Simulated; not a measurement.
# O7Sc2Si2, PBE: a self-consistent calculation at fixed positions

Program: an electronic-structure code (development build), plane waves with its own PAW datasets. The cell is strained, with displaced atoms. It was generated, and needn't be a real material.

## Input

Lengths are in Å, energies in eV and positions fractional. Keys for the starting density, mixing and convergence are left out.

```yaml
crystal:
  lattice:
    - [3.251952, 4.320313, -0.023496]
    - [3.2353, -4.30757, -0.013785]
    - [1.058572, 0.007246, -4.565862]
  atoms:
    - { symbol: O, position: [0.398616, 0.088398, 0.783575] }
    - { symbol: O, position: [0.916062, 0.612899, 0.230717] }
    - { symbol: O, position: [0.623423, 0.935493, 0.190249] }
    - { symbol: O, position: [0.077489, 0.39136, 0.786458] }
    - { symbol: O, position: [0.989832, 0.994824, 0.504459] }
    - { symbol: O, position: [0.372146, 0.398052, 0.299435] }
    - { symbol: O, position: [0.587668, 0.605797, 0.719952] }
    - { symbol: Sc, position: [0.31082, 0.701853, 0.015623] }
    - { symbol: Sc, position: [0.707568, 0.317022, 0.989393] }
    - { symbol: Si, position: [0.219111, 0.215647, 0.604772] }
    - { symbol: Si, position: [0.785004, 0.794593, 0.412888] }
kpoints:
  mp_grid: { grid: [4, 4, 4], shift: [0.0, 0.5, 0.0] }
magnetization:
  spin_polarized: false
scf:
  occupations: { method: fermi_dirac }
  lower_state_search: "off"
hamiltonian:
  pseudopotentials: { kind: paw }
  xc: pbe
basis:
  ecutwfc: 420
```

## Result

- Free energy: -9531.7648 eV per cell, -866.5241 eV per atom (its zero depends on the PAW datasets)
- Energy extrapolated to zero smearing: -9531.7648 eV per cell
- Valence electrons: 72
- k-points at the start of the run: 32
- Spin: not polarised

Electrons near each atom are the smooth valence density's integral over a sphere (radii in Å: O 0.95, Sc 1.40, Si 1.40). The spheres may overlap, only waves up to 11 Å⁻¹ are summed, and the values aren't ionic charges.

| Atom | Electrons |
|---|---|
| O 1 | 5.88 |
| O 2 | 5.86 |
| O 3 | 5.85 |
| O 4 | 5.88 |
| O 5 | 6.10 |
| O 6 | 5.89 |
| O 7 | 5.85 |
| Sc 8 | 9.85 |
| Sc 9 | 9.87 |
| Si 10 | 7.52 |
| Si 11 | 7.65 |

Long-wave Fourier components of the smooth valence density, as its integral over the cell times exp(-iG·r), in electrons:

| h k l | d, Å | Re | Im |
|---|---|---|---|
| 1 0 0 | 5.102 | -6.33 | 0.35 |
| 0 1 0 | 5.086 | -6.99 | -0.02 |
| 0 0 1 | 4.560 | 9.84 | 0.37 |
| 1 -1 0 | 4.314 | -0.34 | 1.57 |
| 1 0 1 | 3.771 | -3.46 | -0.28 |
| 0 1 1 | 3.759 | 0.11 | 0.21 |
| 1 1 0 | 3.156 | -0.50 | 0.58 |
| 1 -1 1 | 3.137 | -19.6 | 0.83 |
| 1 -1 -1 | 3.130 | -20.8 | 0.35 |
| 1 0 -1 | 3.120 | -12.6 | 2.03 |
| 0 1 -1 | 3.120 | -13.2 | 0.24 |
| 1 1 1 | 2.932 | 16.8 | -1.72 |
| 2 -1 0 | 2.620 | 6.23 | -1.53 |
| 1 -2 0 | 2.614 | 5.61 | -0.49 |

This state isn't known to be the ground state.
